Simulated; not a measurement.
# K2AlF5, PBE: a self-consistent calculation at fixed positions

Program: an electronic-structure code (development build), plane waves with its own PAW datasets. The cell is disordered. It was generated, and needn't be a real material.

## Input

Lengths are in Å, energies in eV and positions fractional. Keys for the starting density, mixing and convergence are left out.

```yaml
crystal:
  lattice:
    - [4.749995, -0.060908, 0.019598]
    - [-1.301566, 5.697101, -0.215281]
    - [0.187547, -0.84081, 4.927261]
  atoms:
    - { symbol: K, position: [0.134935, 0.631216, 0.656128] }
    - { symbol: K, position: [0.223558, 0.214477, 0.05357] }
    - { symbol: Al, position: [0.758827, 0.634756, 0.173088] }
    - { symbol: F, position: [0.968797, 0.971439, 0.423685] }
    - { symbol: F, position: [0.657086, 0.055736, 0.239694] }
    - { symbol: F, position: [0.577581, 0.144022, 0.63053] }
    - { symbol: F, position: [0.689235, 0.815343, 0.584521] }
    - { symbol: F, position: [0.65687, 0.344399, 0.413676] }
kpoints:
  mp_grid: { grid: [4, 3, 4], shift: [0.5, 0.0, 0.0] }
magnetization:
  spin_polarized: false
scf:
  occupations: { method: fermi_dirac }
  lower_state_search: "off"
hamiltonian:
  pseudopotentials: { kind: paw }
  xc: pbe
basis:
  ecutwfc: 420
```

## Result

- Free energy: -7646.7508 eV per cell, -955.8438 eV per atom (its zero depends on the PAW datasets)
- Energy extrapolated to zero smearing: -7646.6405 eV per cell
- Valence electrons: 56
- k-points at the start of the run: 24
- Spin: not polarised

Electrons near each atom are the smooth valence density's integral over a sphere (radii in Å: K 1.40, Al 1.40, F 0.96). The spheres may overlap, only waves up to 11 Å⁻¹ are summed, and the values aren't ionic charges.

| Atom | Electrons |
|---|---|
| K 1 | 7.87 |
| K 2 | 7.86 |
| Al 3 | 1.79 |
| F 4 | 6.67 |
| F 5 | 6.63 |
| F 6 | 6.58 |
| F 7 | 6.65 |
| F 8 | 6.64 |

Long-wave Fourier components of the smooth valence density, as the integral over the cell of the density times exp(-iG·r), in electrons:

| h k l | d, Å | Re | Im |
|---|---|---|---|
| 0 1 0 | 5.564 | 11.4 | -6.18 |
| 0 0 1 | 4.892 | -17.3 | -2.50 |
| 1 0 0 | 4.617 | -3.23 | 10.5 |
| 0 1 -1 | 4.114 | 5.33 | -0.17 |
| 1 -1 0 | 4.042 | -1.71 | -1.10 |
| 1 0 -1 | 3.367 | -3.65 | -13.5 |
| 1 -1 1 | 3.362 | 4.71 | -3.33 |
| 0 1 1 | 3.351 | -11.3 | -11.5 |
| 1 0 1 | 3.349 | 6.81 | -13.5 |
| 1 1 0 | 3.207 | -2.01 | 15.9 |
| 1 -1 -1 | 2.918 | 4.25 | 6.88 |
| 1 1 -1 | 2.845 | -5.72 | -4.20 |
| 0 2 0 | 2.782 | -2.38 | -5.01 |
| 1 -2 0 | 2.672 | 12.7 | 2.60 |

This state isn't known to be the ground state.
